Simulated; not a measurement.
# Al2Sn6, r2SCAN: a self-consistent calculation at fixed positions

Program: an electronic-structure code (development build), plane waves with its own PAW datasets. The cell is a known structure type with other elements put in, at an estimated volume. It was generated, and needn't be a real material.

## Input

Lengths are in Å, energies in eV and positions fractional. Keys for the starting density, mixing and convergence are left out.

```yaml
crystal:
  lattice:
    - [3.038812, -5.423966, 0.0]
    - [0.0, 3.563232, -5.094811]
    - [3.321212, 5.423966, 0.0]
  atoms:
    - { symbol: Al, position: [0.237, 0.763, 0.711] }
    - { symbol: Al, position: [0.763, 0.237, 0.289] }
    - { symbol: Sn, position: [0.43, 0.0, 0.0] }
    - { symbol: Sn, position: [0.0, 0.43, 0.0] }
    - { symbol: Sn, position: [0.57, 0.57, 0.0] }
    - { symbol: Sn, position: [0.07, 0.5, 0.5] }
    - { symbol: Sn, position: [0.5, 0.07, 0.5] }
    - { symbol: Sn, position: [0.93, 0.93, 0.5] }
kpoints:
  mp_grid: { grid: [4, 4, 4], shift: [0.0, 0.0, 0.0] }
magnetization:
  spin_polarized: false
scf:
  occupations: { method: gaussian, width: 0.041 }
  lower_state_search: "off"
hamiltonian:
  pseudopotentials: { kind: paw }
  xc: r2scan
basis:
  ecutwfc: 500
```

## Result

- Free energy: -37295.4715 eV per cell, -4661.9339 eV per atom (its zero depends on the PAW datasets)
- Energy extrapolated to zero smearing: -37295.4700 eV per cell
- Valence electrons: 90
- k-points at the start of the run: 13
- Spin: not polarised

Electrons near each atom are the smooth valence density's integral over a sphere (radii in Å: Al 1.40, Sn 1.40). The spheres may overlap, only waves up to 11 Å⁻¹ are summed, and the values aren't ionic charges.

| Atom | Electrons |
|---|---|
| Al 1 | 4.03 |
| Al 2 | 4.03 |
| Sn 3 | 12.51 |
| Sn 4 | 12.51 |
| Sn 5 | 12.51 |
| Sn 6 | 12.77 |
| Sn 7 | 12.77 |
| Sn 8 | 12.77 |

Long-wave Fourier components of the smooth valence density, as its integral over the cell times exp(-iG·r), in electrons:

| h k l | d, Å | Re | Im |
|---|---|---|---|
| 0 0 1 | 5.250 | -0.94 | 0.00 |
| 0 1 0 | 5.095 | 0.30 | 0.00 |
| 1 0 0 | 5.095 | 0.30 | 0.00 |
| 1 -1 -1 | 5.095 | 0.30 | 0.00 |
| 1 0 -1 | 4.445 | -20.3 | 0.00 |
| 0 1 1 | 4.445 | -20.3 | 0.00 |
| 1 -1 0 | 4.445 | -20.3 | 0.00 |
| 0 1 -1 | 3.178 | -12.4 | 0.00 |
| 1 -1 -2 | 3.178 | -12.4 | 0.00 |
| 1 0 1 | 3.178 | -12.4 | 0.00 |
| 1 1 0 | 3.109 | -18.3 | 0.00 |
| 1 -2 -1 | 3.109 | -18.3 | 0.00 |
| 2 -1 -1 | 3.109 | -18.3 | 0.00 |
| 0 1 2 | 2.719 | 0.35 | 0.00 |

This state isn't known to be the ground state.
